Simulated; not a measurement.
# Fe2Ir2, PBE: a self-consistent calculation at fixed positions

Program: an electronic-structure code (development build), plane waves with its own PAW datasets. The cell is a known structure type with other elements put in, then strained and with its atoms displaced. It was generated, and needn't be a real material.

## Input

Lengths are in Å, energies in eV and positions fractional. Keys for the starting density, mixing and convergence are left out.

```yaml
crystal:
  lattice:
    - [3.858496, 0.004294, -0.013764]
    - [0.004294, 3.910258, 0.051804]
    - [-0.013007, 0.048955, 3.682744]
  atoms:
    - { symbol: Fe, position: [0.996365, 0.558442, 0.366649] }
    - { symbol: Fe, position: [0.531806, 0.003546, 0.492171] }
    - { symbol: Ir, position: [0.043907, 0.062208, 0.991294] }
    - { symbol: Ir, position: [0.547309, 0.511141, 0.981841] }
kpoints:
  mp_grid: { grid: [5, 5, 5], shift: [0.5, 0.0, 0.0] }
magnetization:
  spin_polarized: false
scf:
  occupations: { method: fermi_dirac }
  lower_state_search: "off"
hamiltonian:
  pseudopotentials: { kind: paw }
  xc: pbe
basis:
  ecutwfc: 420
```

## Result

- Free energy: -32830.2143 eV per cell, -8207.5536 eV per atom (its zero depends on the PAW datasets)
- Energy extrapolated to zero smearing: -32830.0949 eV per cell
- Valence electrons: 66
- k-points at the start of the run: 63
- Spin: not polarised

Electrons near each atom are the smooth valence density's integral over a sphere (radii in Å: Fe 1.40, Ir 1.40). The spheres may overlap, only waves up to 11 Å⁻¹ are summed, and the values aren't ionic charges.

| Atom | Electrons |
|---|---|
| Fe 1 | 16.25 |
| Fe 2 | 15.82 |
| Ir 3 | 16.11 |
| Ir 4 | 16.13 |

Long-wave Fourier components of the smooth valence density, as its integral over the cell times exp(-iG·r), in electrons:

| h k l | d, Å | Re | Im |
|---|---|---|---|
| 0 1 0 | 3.909 | -0.01 | 0.57 |
| 1 0 0 | 3.858 | 0.32 | 3.11 |
| 0 0 1 | 3.682 | 2.27 | -8.09 |
| 1 1 0 | 2.749 | -5.25 | -2.82 |
| 1 -1 0 | 2.743 | -2.91 | -3.22 |
| 0 1 1 | 2.716 | -1.67 | 1.27 |
| 1 0 -1 | 2.673 | 3.30 | 5.81 |
| 1 0 1 | 2.654 | 3.52 | -9.96 |
| 0 1 -1 | 2.645 | -7.49 | -11.3 |
| 1 -1 -1 | 2.225 | 30.4 | -7.91 |
| 1 1 1 | 2.217 | 29.1 | -2.76 |
| 1 1 -1 | 2.189 | 23.0 | -18.2 |
| 1 -1 1 | 2.175 | 24.8 | 7.68 |
| 0 2 0 | 1.955 | 23.4 | -10.4 |

This state isn't known to be the ground state.
